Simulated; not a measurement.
# EuSn2Al2, PBE: a self-consistent calculation at fixed positions

Program: an electronic-structure code (development build), plane waves with its own PAW datasets. The cell is a known structure type with other elements put in, then strained and with its atoms displaced. It was generated, and needn't be a real material.

## Input

Lengths are in Å, energies in eV and positions fractional. Keys for the starting density, mixing and convergence are left out.

```yaml
crystal:
  lattice:
    - [2.255826, 3.897679, 0.000836]
    - [-2.254466, 3.896894, -0.005593]
    - [0.011163, -0.004769, 7.806249]
  atoms:
    - { symbol: Eu, position: [0.992636, 0.979007, 0.002657] }
    - { symbol: Sn, position: [0.329765, 0.338754, 0.256669] }
    - { symbol: Sn, position: [0.659866, 0.645557, 0.731507] }
    - { symbol: Al, position: [0.303319, 0.3305, 0.621545] }
    - { symbol: Al, position: [0.671345, 0.690026, 0.379465] }
kpoints:
  mp_grid: { grid: [5, 5, 3], shift: [0.0, 0.0, 0.5] }
magnetization:
  spin_polarized: false
scf:
  occupations: { method: fermi_dirac }
  lower_state_search: "off"
hamiltonian:
  pseudopotentials: { kind: paw }
  xc: pbe
basis:
  ecutwfc: 420
```

## Result

- Free energy: -21884.2757 eV per cell, -4376.8551 eV per atom (its zero depends on the PAW datasets)
- Energy extrapolated to zero smearing: -21883.8074 eV per cell
- Valence electrons: 51
- k-points at the start of the run: 38
- Spin: not polarised

Electrons near each atom are the smooth valence density's integral over a sphere (radii in Å: Eu 1.40, Sn 1.40, Al 1.40). The spheres may overlap, only waves up to 11 Å⁻¹ are summed, and the values aren't ionic charges.

| Atom | Electrons |
|---|---|
| Eu 1 | 14.70 |
| Sn 2 | 12.42 |
| Sn 3 | 12.44 |
| Al 4 | 1.96 |
| Al 5 | 1.95 |

Long-wave Fourier components of the smooth valence density, as its integral over the cell times exp(-iG·r), in electrons:

| h k l | d, Å | Re | Im |
|---|---|---|---|
| 0 0 1 | 7.806 | 9.83 | -0.32 |
| 1 0 0 | 3.904 | 0.69 | 0.14 |
| 0 1 0 | 3.903 | -0.67 | 1.04 |
| 0 0 2 | 3.903 | -7.84 | -1.87 |
| 1 1 0 | 3.897 | 1.82 | 1.38 |
| 0 1 -1 | 3.495 | 26.2 | 1.84 |
| 1 0 1 | 3.495 | -2.74 | -0.63 |
| 1 0 -1 | 3.489 | 26.8 | 0.56 |
| 1 1 -1 | 3.489 | -3.87 | 1.43 |
| 0 1 1 | 3.487 | -1.95 | -0.09 |
| 1 1 1 | 3.485 | 27.8 | 3.80 |
| 0 1 -2 | 2.764 | 15.9 | 1.24 |
| 1 0 2 | 2.763 | 18.0 | 1.10 |
| 1 1 -2 | 2.760 | 16.6 | 1.93 |

This state isn't known to be the ground state.
